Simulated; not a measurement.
# Na8O16Co4Ge4, PBEsol: a self-consistent calculation at fixed positions

Program: an electronic-structure code (development build), plane waves with its own PAW datasets. The cell is disordered. It was generated, and needn't be a real material.

## Input

Lengths are in Å, energies in eV and positions fractional. Keys for the starting density, mixing and convergence are left out.

```yaml
crystal:
  lattice:
    - [8.466858, -0.782593, -0.350935]
    - [-0.611406, 7.909737, -1.050551]
    - [-0.073871, -1.032562, 7.330265]
  atoms:
    - { symbol: Na, position: [0.520375, 0.788203, 0.105024] }
    - { symbol: Na, position: [0.072249, 0.330687, 0.774666] }
    - { symbol: Na, position: [0.740176, 0.34572, 0.951766] }
    - { symbol: Na, position: [0.810719, 0.290897, 0.432006] }
    - { symbol: O, position: [0.279857, 0.204858, 0.576819] }
    - { symbol: O, position: [0.955576, 0.196681, 0.042844] }
    - { symbol: O, position: [0.761905, 0.536236, 0.295988] }
    - { symbol: O, position: [0.69968, 0.569118, 0.538889] }
    - { symbol: O, position: [0.787276, 0.674218, 0.093583] }
    - { symbol: O, position: [0.521228, 0.194394, 0.502955] }
    - { symbol: O, position: [0.061342, 0.038311, 0.11306] }
    - { symbol: O, position: [0.860286, 0.753489, 0.547218] }
    - { symbol: O, position: [0.695485, 0.103533, 0.111384] }
    - { symbol: O, position: [0.328366, 0.226228, 0.825396] }
    - { symbol: O, position: [0.566738, 0.607698, 0.35844] }
    - { symbol: O, position: [0.290167, 0.782499, 0.438183] }
    - { symbol: Na, position: [0.021206, 0.986317, 0.428352] }
    - { symbol: Na, position: [0.481914, 0.477705, 0.728275] }
    - { symbol: Na, position: [0.823325, 0.879612, 0.888833] }
    - { symbol: Na, position: [0.652726, 0.942571, 0.532463] }
    - { symbol: Co, position: [0.043782, 0.502299, 0.174896] }
    - { symbol: Co, position: [0.302019, 0.150302, 0.268781] }
    - { symbol: Co, position: [0.098707, 0.710525, 0.90847] }
    - { symbol: Co, position: [0.438831, 0.417333, 0.094863] }
    - { symbol: O, position: [0.376202, 0.012553, 0.561506] }
    - { symbol: O, position: [0.179114, 0.242997, 0.050128] }
    - { symbol: O, position: [0.107093, 0.304213, 0.433301] }
    - { symbol: O, position: [0.235655, 0.731601, 0.180195] }
    - { symbol: Ge, position: [0.054262, 0.601831, 0.54241] }
    - { symbol: Ge, position: [0.306097, 0.504903, 0.404774] }
    - { symbol: Ge, position: [0.14078, 0.996821, 0.800417] }
    - { symbol: Ge, position: [0.457162, 0.076949, 0.970003] }
kpoints:
  mp_grid: { grid: [2, 3, 3], shift: [0.0, 0.5, 0.5] }
magnetization:
  spin_polarized: false
scf:
  occupations: { method: fermi_dirac }
  lower_state_search: "off"
hamiltonian:
  pseudopotentials: { kind: paw }
  xc: pbesol
basis:
  ecutwfc: 420
```

## Result

- Free energy: -58117.2389 eV per cell, -1816.1637 eV per atom (its zero depends on the PAW datasets)
- Energy extrapolated to zero smearing: -58116.7039 eV per cell
- Valence electrons: 292
- k-points at the start of the run: 10
- Spin: not polarised

Electrons near each atom are the smooth valence density's integral over a sphere (radii in Å: Na 1.40, O 0.95, Co 1.39, Ge 1.40). The spheres may overlap, only waves up to 11 Å⁻¹ are summed, and the values aren't ionic charges.

| Atom | Electrons |
|---|---|
| Na 1 | 8.25 |
| Na 2 | 8.37 |
| Na 3 | 8.31 |
| Na 4 | 8.31 |
| O 5 | 5.35 |
| O 6 | 5.32 |
| O 7 | 5.25 |
| O 8 | 5.31 |
| O 9 | 5.30 |
| O 10 | 5.34 |
| O 11 | 5.36 |
| O 12 | 5.40 |
| O 13 | 5.40 |
| O 14 | 5.48 |
| O 15 | 5.36 |
| O 16 | 5.35 |
| Na 17 | 8.27 |
| Na 18 | 8.28 |
| Na 19 | 8.32 |
| Na 20 | 8.23 |
| Co 21 | 16.05 |
| Co 22 | 16.15 |
| Co 23 | 16.13 |
| Co 24 | 16.23 |
| O 25 | 5.29 |
| O 26 | 5.38 |
| O 27 | 5.43 |
| O 28 | 5.34 |
| Ge 29 | 12.74 |
| Ge 30 | 12.80 |
| Ge 31 | 12.64 |
| Ge 32 | 12.73 |

Long-wave Fourier components of the smooth valence density, as its integral over the cell times exp(-iG·r), in electrons:

| h k l | d, Å | Re | Im |
|---|---|---|---|
| 1 0 0 | 8.368 | 12.6 | -45.1 |
| 0 1 0 | 7.588 | -15.2 | -17.7 |
| 0 0 1 | 7.108 | 10.2 | -26.5 |
| 1 -1 0 | 6.198 | 12.8 | -25.1 |
| 0 1 -1 | 6.099 | 17.5 | -31.5 |
| 1 0 -1 | 5.661 | 5.17 | -11.9 |
| 1 0 1 | 5.203 | -3.72 | 9.79 |
| 1 1 0 | 5.181 | -24.8 | 14.7 |
| 1 -1 1 | 5.102 | 14.8 | -3.46 |
| 1 1 -1 | 4.772 | 15.9 | -1.17 |
| 0 1 1 | 4.592 | 2.44 | 14.0 |
| 1 -1 -1 | 4.334 | -15.9 | -10.9 |
| 2 0 0 | 4.184 | 8.44 | -12.8 |
| 2 -1 0 | 3.976 | -34.5 | -3.73 |

This state isn't known to be the ground state.
